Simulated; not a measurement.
# Si2Ag2Gd, a composed functional: a self-consistent calculation at fixed positions

Program: an electronic-structure code (development build), plane waves with its own PAW datasets. The cell matches entry 1509806 of the Crystallography Open Database, at 0.961 times its volume per atom.

## Input

Lengths are in Å, energies in eV and positions fractional. Keys for the starting density, mixing and convergence are left out.

```yaml
crystal:
  lattice:
    - [-2.04824648, 2.04824648, 5.28418972]
    - [2.04824648, -2.04824648, 5.28418972]
    - [2.04824648, 2.04824648, -5.28418972]
  atoms:
    - { symbol: Si, position: [0.375, 0.375, 0.0] }
    - { symbol: Si, position: [0.625, 0.625, 0.0] }
    - { symbol: Ag, position: [0.75, 0.25, 0.5] }
    - { symbol: Ag, position: [0.25, 0.75, 0.5] }
    - { symbol: Gd, position: [0.0, 0.0, 0.0] }
kpoints:
  mp_grid: { grid: [5, 5, 6], shift: [0.0, 0.0, 0.0] }
magnetization:
  spin_polarized: false
scf:
  occupations: { method: fermi_dirac }
  lower_state_search: "off"
hamiltonian:
  pseudopotentials: { kind: paw }
  xc: { exchange: rpbe, correlation: lyp }
basis:
  ecutwfc: 420
```

## Result

- Free energy: -25798.5204 eV per cell, -5159.7041 eV per atom (its zero depends on the PAW datasets)
- Energy extrapolated to zero smearing: -25798.2521 eV per cell
- Valence electrons: 64
- k-points at the start of the run: 48
- Spin: not polarised

Electrons near each atom are the smooth valence density's integral over a sphere (radii in Å: Si 1.40, Ag 1.40, Gd 1.40). The spheres may overlap, only waves up to 11 Å⁻¹ are summed, and the values aren't ionic charges.

| Atom | Electrons |
|---|---|
| Si 1 | 3.66 |
| Si 2 | 3.66 |
| Ag 3 | 18.52 |
| Ag 4 | 18.52 |
| Gd 5 | 15.86 |

Long-wave Fourier components of the smooth valence density, as its integral over the cell times exp(-iG·r), in electrons:

| h k l | d, Å | Re | Im |
|---|---|---|---|
| 1 1 -1 | 5.284 | -18.2 | 0.00 |
| 0 1 0 | 3.820 | 9.89 | 0.00 |
| 0 1 -1 | 3.820 | 9.89 | 0.00 |
| 1 0 0 | 3.820 | 9.89 | 0.00 |
| 1 0 -1 | 3.820 | 9.89 | 0.00 |
| 1 -1 0 | 2.897 | -12.4 | 0.00 |
| 0 0 1 | 2.897 | -12.4 | 0.00 |
| 1 2 -2 | 2.671 | 10.5 | 0.00 |
| 1 2 -1 | 2.671 | 10.5 | 0.00 |
| 2 1 -1 | 2.671 | 10.5 | 0.00 |
| 2 1 -2 | 2.671 | 10.5 | 0.00 |
| 2 2 -2 | 2.642 | 30.6 | 0.00 |
| 0 2 -1 | 2.540 | 30.9 | 0.00 |
| 1 1 0 | 2.540 | 30.9 | 0.00 |

A later search on this cell and these settings reached a state 19 meV per atom lower, so the state above isn't the ground state.
